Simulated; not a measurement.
# Dy2As4Ru2, a composed functional: a self-consistent calculation at fixed positions

Program: an electronic-structure code (development build), plane waves with its own PAW datasets. The cell is a known structure type with other elements put in, then strained and with its atoms displaced. It was generated, and needn't be a real material.

## Input

Lengths are in Å, energies in eV and positions fractional. Keys for the starting density, mixing and convergence are left out.

```yaml
crystal:
  lattice:
    - [3.933106, -0.024728, 0.006733]
    - [-0.024728, 3.873667, -0.012964]
    - [0.01707, -0.032867, 9.878582]
  atoms:
    - { symbol: Dy, position: [0.235084, 0.240236, 0.233649] }
    - { symbol: Dy, position: [0.746406, 0.725099, 0.757776] }
    - { symbol: As, position: [0.757432, 0.273852, 0.00076] }
    - { symbol: As, position: [0.253059, 0.72845, 0.995528] }
    - { symbol: As, position: [0.748337, 0.764938, 0.334954] }
    - { symbol: As, position: [0.235886, 0.23177, 0.672129] }
    - { symbol: Ru, position: [0.749697, 0.251168, 0.505329] }
    - { symbol: Ru, position: [0.261067, 0.730065, 0.500075] }
kpoints:
  mp_grid: { grid: [5, 5, 2], shift: [0.0, 0.5, 0.0] }
magnetization:
  spin_polarized: false
scf:
  occupations: { method: fermi_dirac }
  lower_state_search: "off"
hamiltonian:
  pseudopotentials: { kind: paw }
  xc: { exchange: pbe, correlation: lda }
basis:
  ecutwfc: 420
```

## Result

- Free energy: -52788.5085 eV per cell, -6598.5636 eV per atom (its zero depends on the PAW datasets)
- Energy extrapolated to zero smearing: -52787.8172 eV per cell
- Valence electrons: 132
- k-points at the start of the run: 26
- Spin: not polarised

Electrons near each atom are the smooth valence density's integral over a sphere (radii in Å: Dy 1.40, As 1.40, Ru 1.40). The spheres may overlap, only waves up to 11 Å⁻¹ are summed, and the values aren't ionic charges.

| Atom | Electrons |
|---|---|
| Dy 1 | 18.01 |
| Dy 2 | 18.04 |
| As 3 | 14.11 |
| As 4 | 14.11 |
| As 5 | 14.42 |
| As 6 | 14.43 |
| Ru 7 | 15.31 |
| Ru 8 | 15.30 |

Long-wave Fourier components of the smooth valence density, as its integral over the cell times exp(-iG·r), in electrons:

| h k l | d, Å | Re | Im |
|---|---|---|---|
| 0 0 1 | 9.878 | -12.9 | 1.25 |
| 0 0 2 | 4.939 | 6.02 | -1.47 |
| 1 0 0 | 3.933 | 1.47 | 0.13 |
| 0 1 0 | 3.873 | -3.83 | -0.19 |
| 1 0 1 | 3.658 | -8.10 | -1.96 |
| 1 0 -1 | 3.650 | 9.74 | -0.56 |
| 0 1 -1 | 3.614 | 5.91 | 1.80 |
| 0 1 1 | 3.598 | -11.6 | -4.04 |
| 0 0 3 | 3.293 | 15.5 | -0.12 |
| 1 0 2 | 3.082 | -21.8 | -0.64 |
| 1 0 -2 | 3.072 | 18.1 | 1.63 |
| 0 1 -2 | 3.058 | 18.4 | 1.17 |
| 0 1 2 | 3.038 | -26.5 | 0.09 |
| 1 -1 0 | 2.777 | 6.09 | 1.70 |

This state isn't known to be the ground state.
